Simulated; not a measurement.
# BiOs, PBE with spin-orbit coupling: a self-consistent calculation at fixed positions

Program: an electronic-structure code (development build), plane waves with its own PAW datasets. The cell is a known structure type with other elements put in, then strained and with its atoms displaced. It was generated, and needn't be a real material.

## Input

Lengths are in Å, energies in eV and positions fractional. Keys for the starting density, mixing and convergence are left out.

```yaml
crystal:
  lattice:
    - [0.046113, 2.983804, 2.957482]
    - [2.877841, 0.076499, 2.927096]
    - [2.998166, 3.073743, -0.043826]
  atoms:
    - { symbol: Bi, position: [0.998791, 0.994257, 0.01297] }
    - { symbol: Os, position: [0.503543, 0.482079, 0.502509] }
kpoints:
  mp_grid: { grid: [5, 5, 5], shift: [0.5, 0.5, 0.0] }
magnetization:
  noncollinear: true
  spin_orbit: true
scf:
  occupations: { method: fermi_dirac }
hamiltonian:
  pseudopotentials: { kind: paw_fr }
  xc: pbe
basis:
  ecutwfc: 420
```

## Result

- Free energy: -23849.0979 eV per cell, -11924.5489 eV per atom (its zero depends on the PAW datasets)
- Energy extrapolated to zero smearing: -23849.0331 eV per cell
- Valence electrons: 31
- k-points at the start of the run: 63
- Spin: spinor wavefunctions, with every site's spin moment under 0.01 μB

Electrons near each atom are the smooth valence density's integral over a sphere (radii in Å: Bi 1.40, Os 1.40). The spheres may overlap, only waves up to 11 Å⁻¹ are summed, and the values aren't ionic charges.

| Atom | Electrons |
|---|---|
| Bi 1 | 12.86 |
| Os 2 | 14.49 |

Long-wave Fourier components of the smooth valence density, as its integral over the cell times exp(-iG·r), in electrons:

| h k l | d, Å | Re | Im |
|---|---|---|---|
| 0 0 1 | 3.511 | -1.32 | -0.59 |
| 1 1 1 | 3.442 | -1.26 | -1.13 |
| 1 0 0 | 3.372 | -1.27 | 0.30 |
| 0 1 0 | 3.324 | -1.21 | -0.82 |
| 1 0 1 | 2.987 | 16.8 | -0.91 |
| 1 1 0 | 2.963 | 16.6 | 1.15 |
| 0 1 1 | 2.911 | 16.3 | 0.52 |
| 1 1 2 | 2.146 | 10.7 | -0.24 |
| 0 1 -1 | 2.107 | 10.4 | 1.29 |
| 1 0 -1 | 2.103 | 10.4 | 0.38 |
| 2 1 1 | 2.100 | 10.4 | 0.15 |
| 1 2 1 | 2.051 | 9.89 | 1.01 |
| 1 -1 0 | 2.028 | 9.75 | -0.85 |
| 1 0 2 | 1.831 | -0.67 | -0.34 |

This state isn't known to be the ground state.
